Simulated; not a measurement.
# Pd4Sb4, r2SCAN: a self-consistent calculation at fixed positions

Program: an electronic-structure code (development build), plane waves with its own PAW datasets. The cell is a known structure type with other elements put in, at an estimated volume. It was generated, and needn't be a real material.

## Input

Lengths are in Å, energies in eV and positions fractional. Keys for the starting density, mixing and convergence are left out.

```yaml
crystal:
  lattice:
    - [6.436882, 0.0, 0.0]
    - [0.0, 6.049632, 0.0]
    - [0.0, 0.0, 3.939579]
  atoms:
    - { symbol: Pd, position: [0.192, 0.01, 0.25] }
    - { symbol: Pd, position: [0.808, 0.99, 0.75] }
    - { symbol: Pd, position: [0.692, 0.49, 0.75] }
    - { symbol: Pd, position: [0.308, 0.51, 0.25] }
    - { symbol: Sb, position: [0.59, 0.195, 0.25] }
    - { symbol: Sb, position: [0.41, 0.805, 0.75] }
    - { symbol: Sb, position: [0.09, 0.305, 0.75] }
    - { symbol: Sb, position: [0.91, 0.695, 0.25] }
kpoints:
  mp_grid: { grid: [3, 3, 5], shift: [0.5, 0.0, 0.0] }
magnetization:
  spin_polarized: false
scf:
  occupations: { method: gaussian, width: 0.0313 }
  lower_state_search: "off"
hamiltonian:
  pseudopotentials: { kind: paw }
  xc: r2scan
basis:
  ecutwfc: 500
```

## Result

- Free energy: -53942.0986 eV per cell, -6742.7623 eV per atom (its zero depends on the PAW datasets)
- Energy extrapolated to zero smearing: -53942.0953 eV per cell
- Valence electrons: 132
- k-points at the start of the run: 12
- Spin: not polarised

Electrons near each atom are the smooth valence density's integral over a sphere (radii in Å: Pd 1.40, Sb 1.40). The spheres may overlap, only waves up to 11 Å⁻¹ are summed, and the values aren't ionic charges.

| Atom | Electrons |
|---|---|
| Pd 1 | 17.48 |
| Pd 2 | 17.48 |
| Pd 3 | 17.48 |
| Pd 4 | 17.48 |
| Sb 5 | 13.21 |
| Sb 6 | 13.21 |
| Sb 7 | 13.21 |
| Sb 8 | 13.21 |

Long-wave Fourier components of the smooth valence density, as the integral over the cell of the density times exp(-iG·r), in electrons:

| h k l | d, Å | Re | Im |
|---|---|---|---|
| 1 1 0 | 4.408 | 7.74 | 0.00 |
| 1 -1 0 | 4.408 | 7.74 | 0.00 |
| 1 0 1 | 3.360 | -26.7 | 0.00 |
| 1 0 -1 | 3.360 | 26.7 | 0.00 |
| 2 0 0 | 3.218 | -20.8 | 0.00 |
| 0 2 0 | 3.025 | 19.3 | 0.00 |
| 1 1 1 | 2.938 | 26.6 | 0.00 |
| 1 1 -1 | 2.938 | -26.6 | 0.00 |
| 1 -1 1 | 2.938 | -26.6 | 0.00 |
| 1 -1 -1 | 2.938 | 26.6 | 0.00 |
| 2 1 0 | 2.841 | -30.7 | 0.00 |
| 2 -1 0 | 2.841 | 30.7 | 0.00 |
| 1 2 0 | 2.738 | 6.20 | 0.00 |
| 1 -2 0 | 2.738 | -6.20 | 0.00 |

This state isn't known to be the ground state.
